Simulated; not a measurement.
# Ga10Cd4, PBE: a self-consistent calculation at fixed positions

Program: an electronic-structure code (development build), plane waves with its own PAW datasets. The cell is a known structure type with other elements put in, at an estimated volume. It was generated, and needn't be a real material.

## Input

Lengths are in Å, energies in eV and positions fractional. Keys for the starting density, mixing and convergence are left out.

```yaml
crystal:
  lattice:
    - [9.502396, 0.0, 0.0]
    - [0.0, 9.502396, 0.0]
    - [0.0, 0.0, 2.906174]
  atoms:
    - { symbol: Ga, position: [0.5, 0.0, 0.0] }
    - { symbol: Ga, position: [0.0, 0.5, 0.0] }
    - { symbol: Ga, position: [0.2046, 0.0635, 0.0] }
    - { symbol: Ga, position: [0.9365, 0.2046, 0.0] }
    - { symbol: Ga, position: [0.7954, 0.9365, 0.0] }
    - { symbol: Ga, position: [0.0635, 0.7954, 0.0] }
    - { symbol: Ga, position: [0.7046, 0.4365, 0.0] }
    - { symbol: Ga, position: [0.4365, 0.2954, 0.0] }
    - { symbol: Ga, position: [0.2954, 0.5635, 0.0] }
    - { symbol: Ga, position: [0.5635, 0.7046, 0.0] }
    - { symbol: Cd, position: [0.6782, 0.1782, 0.5] }
    - { symbol: Cd, position: [0.8218, 0.6782, 0.5] }
    - { symbol: Cd, position: [0.3218, 0.8218, 0.5] }
    - { symbol: Cd, position: [0.1782, 0.3218, 0.5] }
kpoints:
  mp_grid: { grid: [2, 2, 6], shift: [0.0, 0.0, 0.5] }
magnetization:
  spin_polarized: false
scf:
  occupations: { method: methfessel_paxton, width: 0.0342 }
  lower_state_search: "off"
hamiltonian:
  pseudopotentials: { kind: paw }
  xc: pbe
basis:
  ecutwfc: 420
```

## Result

- Free energy: -70845.4587 eV per cell, -5060.3899 eV per atom (its zero depends on the PAW datasets)
- Energy extrapolated to zero smearing: -70845.4571 eV per cell
- Valence electrons: 210
- k-points at the start of the run: 9
- Spin: not polarised

Electrons near each atom are the smooth valence density's integral over a sphere (radii in Å: Ga 1.40, Cd 1.40). The spheres may overlap, only waves up to 11 Å⁻¹ are summed, and the values aren't ionic charges.

| Atom | Electrons |
|---|---|
| Ga 1 | 11.94 |
| Ga 2 | 11.94 |
| Ga 3 | 11.89 |
| Ga 4 | 11.89 |
| Ga 5 | 11.89 |
| Ga 6 | 11.89 |
| Ga 7 | 11.89 |
| Ga 8 | 11.89 |
| Ga 9 | 11.89 |
| Ga 10 | 11.89 |
| Cd 11 | 18.87 |
| Cd 12 | 18.87 |
| Cd 13 | 18.87 |
| Cd 14 | 18.87 |

Long-wave Fourier components of the smooth valence density, as its integral over the cell times exp(-iG·r), in electrons:

| h k l | d, Å | Re | Im |
|---|---|---|---|
| 1 1 0 | 6.719 | -13.0 | 0.00 |
| 1 -1 0 | 6.719 | -13.0 | 0.00 |
| 0 2 0 | 4.751 | -25.8 | 0.00 |
| 2 0 0 | 4.751 | -25.8 | 0.00 |
| 1 2 0 | 4.250 | 25.3 | 0.00 |
| 1 -2 0 | 4.250 | -25.3 | 0.00 |
| 2 1 0 | 4.250 | -25.3 | 0.00 |
| 2 -1 0 | 4.250 | 25.3 | 0.00 |
| 2 2 0 | 3.360 | -3.76 | 0.00 |
| 2 -2 0 | 3.360 | -3.76 | 0.00 |
| 1 3 0 | 3.005 | -16.7 | 0.00 |
| 1 -3 0 | 3.005 | -16.7 | 0.00 |
| 3 1 0 | 3.005 | -16.7 | 0.00 |
| 3 -1 0 | 3.005 | -16.7 | 0.00 |

This state isn't known to be the ground state.
